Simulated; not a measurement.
# Al5CoHo, PBE: a self-consistent calculation at fixed positions

Program: an electronic-structure code (development build), plane waves with its own PAW datasets. The cell is disordered. It was generated, and needn't be a real material.

## Input

Lengths are in Å, energies in eV and positions fractional. Keys for the starting density, mixing and convergence are left out.

```yaml
crystal:
  lattice:
    - [4.479095, -0.424971, -0.170416]
    - [-0.596019, 4.713513, -0.24214]
    - [0.567896, 0.395122, 5.054015]
  atoms:
    - { symbol: Al, position: [0.897746, 0.259841, 0.648615] }
    - { symbol: Al, position: [0.351306, 0.036382, 0.937596] }
    - { symbol: Al, position: [0.52073, 0.147221, 0.347134] }
    - { symbol: Al, position: [0.122376, 0.413434, 0.054616] }
    - { symbol: Co, position: [0.966684, 0.963501, 0.287642] }
    - { symbol: Al, position: [0.664815, 0.565763, 0.085162] }
    - { symbol: Ho, position: [0.465059, 0.630435, 0.598066] }
kpoints:
  mp_grid: { grid: [4, 4, 4], shift: [0.5, 0.0, 0.0] }
magnetization:
  spin_polarized: false
scf:
  occupations: { method: fermi_dirac }
  lower_state_search: "off"
hamiltonian:
  pseudopotentials: { kind: paw }
  xc: pbe
basis:
  ecutwfc: 420
```

## Result

- Free energy: -19127.4045 eV per cell, -2732.4864 eV per atom (its zero depends on the PAW datasets)
- Energy extrapolated to zero smearing: -19127.0719 eV per cell
- Valence electrons: 53
- k-points at the start of the run: 32
- Spin: not polarised

Electrons near each atom are the smooth valence density's integral over a sphere (radii in Å: Al 1.40, Co 1.39, Ho 1.40). The spheres may overlap, only waves up to 11 Å⁻¹ are summed, and the values aren't ionic charges.

| Atom | Electrons |
|---|---|
| Al 1 | 2.44 |
| Al 2 | 2.52 |
| Al 3 | 2.82 |
| Al 4 | 2.73 |
| Co 5 | 17.03 |
| Al 6 | 2.71 |
| Ho 7 | 19.38 |

Long-wave Fourier components of the smooth valence density, as its integral over the cell times exp(-iG·r), in electrons:

| h k l | d, Å | Re | Im |
|---|---|---|---|
| 0 0 1 | 5.088 | -15.2 | -5.49 |
| 0 1 0 | 4.643 | 2.41 | 12.5 |
| 1 0 0 | 4.385 | -2.83 | -0.44 |
| 1 -1 0 | 3.603 | 20.4 | 12.4 |
| 0 1 1 | 3.477 | 1.17 | -27.3 |
| 1 0 1 | 3.443 | 13.4 | -19.2 |
| 0 1 -1 | 3.384 | 7.30 | 9.17 |
| 1 0 -1 | 3.212 | 3.57 | 20.6 |
| 1 -1 1 | 2.993 | -15.6 | -18.3 |
| 1 -1 -1 | 2.891 | -0.67 | -1.01 |
| 1 1 0 | 2.890 | 21.5 | -2.77 |
| 1 1 1 | 2.584 | -2.07 | -0.15 |
| 0 0 2 | 2.544 | -6.00 | -6.16 |
| 1 1 -1 | 2.447 | -18.8 | 8.32 |

This state isn't known to be the ground state.
